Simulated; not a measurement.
# Au6Ge2Sr2, HSE06: a self-consistent calculation at fixed positions

Program: an electronic-structure code (development build), plane waves with its own PAW datasets. The cell is strained, with displaced atoms. It was generated, and needn't be a real material.

## Input

Lengths are in Å, energies in eV and positions fractional. Keys for the starting density, mixing and convergence are left out.

```yaml
crystal:
  lattice:
    - [6.185039, -0.090715, -0.04127]
    - [-0.090715, 6.161, 0.051401]
    - [-0.036142, 0.045013, 5.4046]
  atoms:
    - { symbol: Au, position: [0.012877, 0.50015, 0.456035] }
    - { symbol: Au, position: [0.00627, 0.980851, 0.492993] }
    - { symbol: Au, position: [0.500973, 0.990193, 0.513648] }
    - { symbol: Au, position: [0.518446, 0.538472, 0.525789] }
    - { symbol: Au, position: [0.235622, 0.228259, 0.835216] }
    - { symbol: Au, position: [0.752529, 0.734922, 0.151462] }
    - { symbol: Ge, position: [0.254734, 0.256044, 0.263109] }
    - { symbol: Ge, position: [0.77049, 0.769932, 0.708905] }
    - { symbol: Sr, position: [0.241633, 0.786945, 0.011829] }
    - { symbol: Sr, position: [0.796165, 0.266165, 0.024932] }
kpoints:
  mp_grid: { grid: [2, 2, 2], shift: [0, 0, 0] }
magnetization:
  spin_polarized: false
scf:
  occupations: { method: fermi_dirac }
hamiltonian:
  pseudopotentials: { kind: paw }
  xc: hse06
basis:
  ecutwfc: 420
```

## Result

The hybrid ran on the mesh above. Its free energy and density were then corrected to a 3×3×4 mesh, by adding the change that a PBE run showed between the two meshes.

- Free energy: -94602.0479 eV per cell, -9460.2048 eV per atom (its zero depends on the PAW datasets)
- Valence electrons: 162
- k-points at the start of the run: 8
- Spin: not polarised

Electrons near each atom are the smooth valence density's integral over a sphere (radii in Å: Au 1.40, Ge 1.40, Sr 1.40). The spheres may overlap, only waves up to 11 Å⁻¹ are summed, and the values aren't ionic charges.

| Atom | Electrons |
|---|---|
| Au 1 | 18.02 |
| Au 2 | 18.13 |
| Au 3 | 17.99 |
| Au 4 | 17.99 |
| Au 5 | 18.07 |
| Au 6 | 18.08 |
| Ge 7 | 13.39 |
| Ge 8 | 13.78 |
| Sr 9 | 8.07 |
| Sr 10 | 8.08 |

Long-wave Fourier components of the smooth valence density, as its integral over the cell times exp(-iG·r), in electrons:

| h k l | d, Å | Re | Im |
|---|---|---|---|
| 1 0 0 | 6.183 | 5.78 | -0.34 |
| 0 1 0 | 6.158 | 3.16 | 6.90 |
| 0 0 1 | 5.404 | -35.6 | -2.50 |
| 1 -1 0 | 4.428 | 40.0 | -1.22 |
| 1 1 0 | 4.301 | -40.3 | -8.17 |
| 0 1 1 | 4.095 | 0.83 | -0.09 |
| 1 0 -1 | 4.095 | 0.77 | 4.58 |
| 1 0 1 | 4.043 | 4.91 | -7.04 |
| 0 1 -1 | 4.029 | -1.26 | -13.8 |
| 1 -1 -1 | 3.461 | 1.08 | -8.72 |
| 1 -1 1 | 3.390 | -0.15 | 2.41 |
| 1 1 1 | 3.369 | 0.32 | 0.32 |
| 1 1 -1 | 3.361 | -0.94 | -5.56 |
| 2 0 0 | 3.091 | -4.23 | -2.42 |

This state isn't known to be the ground state.
